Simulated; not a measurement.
# I6PdRb2, a composed functional: a self-consistent calculation at fixed positions

Program: an electronic-structure code (development build), plane waves with its own PAW datasets. The cell is strained, with displaced atoms. It was generated, and needn't be a real material.

## Input

Lengths are in Å, energies in eV and positions fractional. Keys for the starting density, mixing and convergence are left out.

```yaml
crystal:
  lattice:
    - [-0.236134, 5.347628, 5.606756]
    - [5.232645, 0.051768, 5.318854]
    - [5.448676, 5.275757, -0.164263]
  atoms:
    - { symbol: I, position: [0.753305, 0.237573, 0.268398] }
    - { symbol: I, position: [0.227272, 0.76132, 0.235147] }
    - { symbol: I, position: [0.234469, 0.744148, 0.796092] }
    - { symbol: I, position: [0.726986, 0.280808, 0.781423] }
    - { symbol: I, position: [0.198705, 0.264386, 0.766145] }
    - { symbol: I, position: [0.803472, 0.756774, 0.176268] }
    - { symbol: Pd, position: [0.98135, 0.041672, 0.99238] }
    - { symbol: Rb, position: [0.241037, 0.280661, 0.23114] }
    - { symbol: Rb, position: [0.724799, 0.724214, 0.787595] }
kpoints:
  mp_grid: { grid: [2, 2, 2], shift: [0, 0, 0] }
magnetization:
  spin_polarized: false
scf:
  occupations: { method: fermi_dirac }
hamiltonian:
  pseudopotentials: { kind: paw }
  xc: { exchange: pbe, correlation: pbe, exx: { coeff: 0.066 } }
basis:
  ecutwfc: 420
```

## Result

The hybrid ran on the mesh above. Its free energy and density were then corrected to a 3×3×3 mesh, by adding the change that a PBE run showed between the two meshes.

- Free energy: -58597.6781 eV per cell, -6510.8531 eV per atom (its zero depends on the PAW datasets)
- Valence electrons: 138
- k-points at the start of the run: 8
- Spin: not polarised

Electrons near each atom are the smooth valence density's integral over a sphere (radii in Å: I 1.40, Pd 1.40, Rb 1.40). The spheres may overlap, only waves up to 11 Å⁻¹ are summed, and the values aren't ionic charges.

| Atom | Electrons |
|---|---|
| I 1 | 15.12 |
| I 2 | 15.14 |
| I 3 | 15.11 |
| I 4 | 15.20 |
| I 5 | 15.21 |
| I 6 | 15.16 |
| Pd 7 | 17.68 |
| Rb 8 | 7.46 |
| Rb 9 | 7.47 |

Long-wave Fourier components of the smooth valence density, as its integral over the cell times exp(-iG·r), in electrons:

| h k l | d, Å | Re | Im |
|---|---|---|---|
| 1 0 0 | 6.486 | 26.7 | 1.81 |
| 0 0 1 | 6.372 | 33.7 | 1.35 |
| 1 1 1 | 6.134 | 24.8 | -1.85 |
| 0 1 0 | 6.056 | 11.0 | -3.73 |
| 1 1 0 | 5.530 | 31.8 | 1.57 |
| 0 1 1 | 5.445 | 27.9 | -0.21 |
| 1 0 1 | 5.285 | 29.5 | -0.39 |
| 1 0 -1 | 4.049 | 4.60 | 5.46 |
| 2 1 1 | 3.865 | 1.86 | -4.63 |
| 1 -1 0 | 3.797 | -1.79 | 1.52 |
| 1 1 2 | 3.788 | 0.92 | 15.0 |
| 0 1 -1 | 3.778 | -0.71 | 10.1 |
| 1 2 1 | 3.730 | -2.46 | -8.28 |
| 2 1 0 | 3.416 | 5.50 | 1.82 |

This state isn't known to be the ground state.
